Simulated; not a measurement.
# CeH2, PBE: a self-consistent calculation at fixed positions

Program: an electronic-structure code (development build), plane waves with its own PAW datasets. The cell is a known structure type with other elements put in, then strained and with its atoms displaced. It was generated, and needn't be a real material.

## Input

Lengths are in Å, energies in eV and positions fractional. Keys for the starting density, mixing and convergence are left out.

```yaml
crystal:
  lattice:
    - [-0.046088, 3.7926, 0.020163]
    - [3.869121, -0.046088, -0.010655]
    - [1.920421, 1.856405, -3.238319]
  atoms:
    - { symbol: Ce, position: [0.996261, 0.996923, 0.006605] }
    - { symbol: H, position: [0.413047, 0.404966, 0.190497] }
    - { symbol: H, position: [0.597568, 0.599769, 0.799784] }
kpoints:
  mp_grid: { grid: [6, 5, 6], shift: [0.5, 0.5, 0.0] }
magnetization:
  spin_polarized: false
scf:
  occupations: { method: fermi_dirac }
  lower_state_search: "off"
hamiltonian:
  pseudopotentials: { kind: paw }
  xc: pbe
basis:
  ecutwfc: 420
```

## Result

- Free energy: -6607.2723 eV per cell, -2202.4241 eV per atom (its zero depends on the PAW datasets)
- Energy extrapolated to zero smearing: -6607.1319 eV per cell
- Valence electrons: 14
- k-points at the start of the run: 90
- Spin: not polarised

Electrons near each atom are the smooth valence density's integral over a sphere (radii in Å: Ce 1.40, H 0.66). The spheres may overlap, only waves up to 11 Å⁻¹ are summed, and the values aren't ionic charges.

| Atom | Electrons |
|---|---|
| Ce 1 | 9.25 |
| H 2 | 0.59 |
| H 3 | 0.60 |

Long-wave Fourier components of the smooth valence density, as its integral over the cell times exp(-iG·r), in electrons:

| h k l | d, Å | Re | Im |
|---|---|---|---|
| 0 1 1 | 3.330 | 4.19 | -0.14 |
| 0 1 0 | 3.314 | 4.15 | 0.12 |
| 1 0 0 | 3.288 | 4.06 | 0.17 |
| 1 0 1 | 3.259 | 4.06 | -0.09 |
| 0 0 1 | 3.243 | 5.47 | -0.20 |
| 1 -1 0 | 2.741 | 5.11 | -0.01 |
| 1 1 1 | 2.676 | 4.90 | -0.02 |
| 1 -1 -1 | 2.105 | 2.24 | 0.07 |
| 1 -1 1 | 2.082 | 2.10 | -0.07 |
| 1 1 0 | 2.068 | 2.12 | 0.06 |
| 1 1 2 | 2.060 | 2.02 | -0.07 |
| 0 2 1 | 1.934 | 2.19 | 0.00 |
| 2 0 1 | 1.896 | 2.01 | -0.02 |
| 0 1 2 | 1.891 | 1.45 | -0.07 |

This state isn't known to be the ground state.
